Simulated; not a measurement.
# Mo4In2O15Rb2, r2SCAN: a self-consistent calculation at fixed positions

Program: an electronic-structure code (development build), plane waves with its own PAW datasets. The cell is a crystal's, with a point defect. It was generated, and needn't be a real material.

## Input

Lengths are in Å, energies in eV and positions fractional. Keys for the starting density, mixing and convergence are left out.

```yaml
crystal:
  lattice:
    - [6.132076, -0.017032, -7.719915]
    - [-2.9826, 5.073267, 0.074926]
    - [5.848806, 0.046178, 7.503755]
  atoms:
    - { symbol: Mo, position: [0.048421, 0.652229, 0.283042] }
    - { symbol: Mo, position: [0.54628, 0.648825, 0.775331] }
    - { symbol: Mo, position: [0.475153, 0.365565, 0.223859] }
    - { symbol: Mo, position: [0.940303, 0.286878, 0.702497] }
    - { symbol: In, position: [0.000263, 0.993741, 0.002933] }
    - { symbol: In, position: [0.497412, 0.982084, 0.513512] }
    - { symbol: O, position: [0.417027, 0.675244, 0.926276] }
    - { symbol: O, position: [0.927234, 0.685466, 0.418672] }
    - { symbol: O, position: [0.06355, 0.339484, 0.594761] }
    - { symbol: O, position: [0.586851, 0.349154, 0.091085] }
    - { symbol: Rb, position: [0.254466, 0.987566, 0.742473] }
    - { symbol: Rb, position: [0.769685, 0.018253, 0.239473] }
    - { symbol: O, position: [0.49651, 0.291883, 0.658654] }
    - { symbol: O, position: [0.980079, 0.286688, 0.180649] }
    - { symbol: O, position: [0.262221, 0.867434, 0.426541] }
    - { symbol: O, position: [0.763841, 0.873579, 0.936262] }
    - { symbol: O, position: [0.482296, 0.847113, 0.641643] }
    - { symbol: O, position: [0.009691, 0.860542, 0.167157] }
    - { symbol: O, position: [0.229241, 0.165378, 0.071048] }
    - { symbol: O, position: [0.755713, 0.179672, 0.587748] }
    - { symbol: O, position: [0.004615, 0.692649, 0.849274] }
    - { symbol: O, position: [0.020348, 0.134283, 0.835535] }
    - { symbol: O, position: [0.517194, 0.188509, 0.339509] }
kpoints:
  mp_grid: { grid: [2, 4, 2], shift: [0.0, 0.0, 0.0] }
magnetization:
  spin_polarized: false
scf:
  occupations: { method: fermi_dirac }
  lower_state_search: "off"
hamiltonian:
  pseudopotentials: { kind: paw }
  xc: r2scan
basis:
  ecutwfc: 500
```

## Result

- Free energy: -46170.0275 eV per cell, -2007.3925 eV per atom (its zero depends on the PAW datasets)
- Energy extrapolated to zero smearing: -46169.9570 eV per cell
- Valence electrons: 190
- k-points at the start of the run: 12
- Spin: not polarised

Electrons near each atom are the smooth valence density's integral over a sphere (radii in Å: Mo 1.40, In 1.40, O 0.95, Rb 1.40). The spheres may overlap, only waves up to 11 Å⁻¹ are summed, and the values aren't ionic charges.

| Atom | Electrons |
|---|---|
| Mo 1 | 12.90 |
| Mo 2 | 12.46 |
| Mo 3 | 12.84 |
| Mo 4 | 13.71 |
| In 5 | 12.23 |
| In 6 | 12.59 |
| O 7 | 5.36 |
| O 8 | 5.48 |
| O 9 | 5.64 |
| O 10 | 5.54 |
| Rb 11 | 7.47 |
| Rb 12 | 7.50 |
| O 13 | 5.74 |
| O 14 | 5.71 |
| O 15 | 5.66 |
| O 16 | 5.60 |
| O 17 | 5.90 |
| O 18 | 5.70 |
| O 19 | 5.57 |
| O 20 | 5.86 |
| O 21 | 5.62 |
| O 22 | 5.69 |
| O 23 | 5.68 |

Long-wave Fourier components of the smooth valence density, as its integral over the cell times exp(-iG·r), in electrons:

| h k l | d, Å | Re | Im |
|---|---|---|---|
| 1 0 0 | 8.663 | 7.55 | 1.85 |
| 0 0 1 | 8.445 | 0.60 | 4.49 |
| 1 0 -1 | 7.608 | 19.1 | 6.82 |
| 1 -1 0 | 5.534 | 0.02 | -3.98 |
| 0 1 -1 | 5.441 | 3.17 | -0.25 |
| 1 0 1 | 5.170 | 16.1 | -5.51 |
| 1 -1 1 | 5.147 | 16.3 | 2.54 |
| 0 1 0 | 5.080 | 21.1 | -6.53 |
| 2 0 -1 | 4.604 | 2.66 | -6.32 |
| 1 0 -2 | 4.505 | -6.48 | -7.82 |
| 2 -1 0 | 4.335 | -20.9 | 7.97 |
| 2 0 0 | 4.332 | 67.8 | 1.06 |
| 1 -1 -1 | 4.241 | 75.3 | 2.22 |
| 0 0 2 | 4.223 | -21.5 | -10.6 |

This state isn't known to be the ground state.
